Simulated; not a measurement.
# O4Ba2Cl, r2SCAN: a self-consistent calculation at fixed positions

Program: an electronic-structure code (development build), plane waves with its own PAW datasets. The cell is a known structure type with other elements put in, at an estimated volume. It was generated, and needn't be a real material.

## Input

Lengths are in Å, energies in eV and positions fractional. Keys for the starting density, mixing and convergence are left out.

```yaml
crystal:
  lattice:
    - [0.0, 4.309689, 0.0]
    - [4.309689, 0.0, 0.0]
    - [2.154844, 2.154844, -6.963461]
  atoms:
    - { symbol: O, position: [0.172, 0.172, 0.656] }
    - { symbol: O, position: [0.828, 0.828, 0.344] }
    - { symbol: Ba, position: [0.3524, 0.3524, 0.2952] }
    - { symbol: Ba, position: [0.6476, 0.6476, 0.7048] }
    - { symbol: Cl, position: [0.0, 0.0, 0.0] }
    - { symbol: O, position: [0.5, 0.0, 0.0] }
    - { symbol: O, position: [0.0, 0.5, 0.0] }
kpoints:
  mp_grid: { grid: [5, 5, 3], shift: [0.0, 0.0, 0.5] }
magnetization:
  spin_polarized: false
scf:
  occupations: { method: fermi_dirac, width: 0.1478 }
  lower_state_search: "off"
hamiltonian:
  pseudopotentials: { kind: paw }
  xc: r2scan
basis:
  ecutwfc: 500
```

## Result

- Free energy: -15285.1081 eV per cell, -2183.5869 eV per atom (its zero depends on the PAW datasets)
- Energy extrapolated to zero smearing: -15285.0167 eV per cell
- Valence electrons: 51
- k-points at the start of the run: 24
- Spin: not polarised

Electrons near each atom are the smooth valence density's integral over a sphere (radii in Å: O 0.95, Ba 1.40, Cl 1.28). The spheres may overlap, only waves up to 11 Å⁻¹ are summed, and the values aren't ionic charges.

| Atom | Electrons |
|---|---|
| O 1 | 5.46 |
| O 2 | 5.46 |
| Ba 3 | 7.33 |
| Ba 4 | 7.33 |
| Cl 5 | 5.92 |
| O 6 | 5.44 |
| O 7 | 5.44 |

Long-wave Fourier components of the smooth valence density, as its integral over the cell times exp(-iG·r), in electrons:

| h k l | d, Å | Re | Im |
|---|---|---|---|
| 0 0 1 | 6.963 | 6.70 | 0.00 |
| 0 1 0 | 4.117 | 3.06 | 0.00 |
| 0 1 1 | 4.117 | 3.06 | 0.00 |
| 1 0 0 | 4.117 | 3.06 | 0.00 |
| 1 0 1 | 4.117 | 3.06 | 0.00 |
| 0 0 2 | 3.482 | 2.44 | 0.00 |
| 0 1 2 | 3.159 | 1.14 | 0.00 |
| 0 1 -1 | 3.159 | 1.14 | 0.00 |
| 1 0 2 | 3.159 | 1.14 | 0.00 |
| 1 0 -1 | 3.159 | 1.14 | 0.00 |
| 1 1 1 | 3.047 | 10.5 | 0.00 |
| 1 -1 0 | 3.047 | 10.5 | 0.00 |
| 1 1 0 | 2.792 | -12.0 | 0.00 |
| 1 1 2 | 2.792 | -12.0 | 0.00 |

This state isn't known to be the ground state.
